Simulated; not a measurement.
# SrCd, PBE: a self-consistent calculation at fixed positions

Program: an electronic-structure code (development build), plane waves with its own PAW datasets. The cell is strained, with displaced atoms. It was generated, and needn't be a real material.

## Input

Lengths are in Å, energies in eV and positions fractional. Keys for the starting density, mixing and convergence are left out.

```yaml
crystal:
  lattice:
    - [4.081777, 0.007609, -0.046956]
    - [0.007609, 4.146512, -0.002313]
    - [-0.046956, -0.002313, 4.00591]
  atoms:
    - { symbol: Sr, position: [0.539846, 0.442202, 0.627278] }
    - { symbol: Cd, position: [0.014182, 0.99635, 0.032275] }
kpoints:
  mp_grid: { grid: [5, 4, 5], shift: [0.0, 0.5, 0.5] }
magnetization:
  spin_polarized: false
scf:
  occupations: { method: gaussian, width: 0.0282 }
  lower_state_search: "off"
hamiltonian:
  pseudopotentials: { kind: paw }
  xc: pbe
basis:
  ecutwfc: 420
```

## Result

- Free energy: -11799.1672 eV per cell, -5899.5836 eV per atom (its zero depends on the PAW datasets)
- Energy extrapolated to zero smearing: -11799.1672 eV per cell
- Valence electrons: 30
- k-points at the start of the run: 50
- Spin: not polarised

Electrons near each atom are the smooth valence density's integral over a sphere (radii in Å: Sr 1.40, Cd 1.40). The spheres may overlap, only waves up to 11 Å⁻¹ are summed, and the values aren't ionic charges.

| Atom | Electrons |
|---|---|
| Sr 1 | 8.03 |
| Cd 2 | 18.72 |

Long-wave Fourier components of the smooth valence density, as its integral over the cell times exp(-iG·r), in electrons:

| h k l | d, Å | Re | Im |
|---|---|---|---|
| 0 1 0 | 4.146 | 10.2 | -1.87 |
| 1 0 0 | 4.081 | 9.89 | 0.12 |
| 0 0 1 | 4.005 | 11.2 | 1.20 |
| 1 1 0 | 2.914 | 17.5 | -0.37 |
| 1 -1 0 | 2.903 | 16.6 | -3.99 |
| 1 0 -1 | 2.892 | 16.7 | 3.78 |
| 0 1 -1 | 2.882 | 14.5 | 6.91 |
| 0 1 1 | 2.879 | 16.8 | -4.18 |
| 1 0 1 | 2.826 | 14.5 | -7.39 |
| 1 1 -1 | 2.376 | 8.90 | -1.18 |
| 1 -1 -1 | 2.368 | 7.70 | 0.38 |
| 1 1 1 | 2.337 | 7.98 | -0.81 |
| 1 -1 1 | 2.333 | 9.84 | -0.11 |
| 0 2 0 | 2.073 | 11.5 | 2.11 |

This state isn't known to be the ground state.
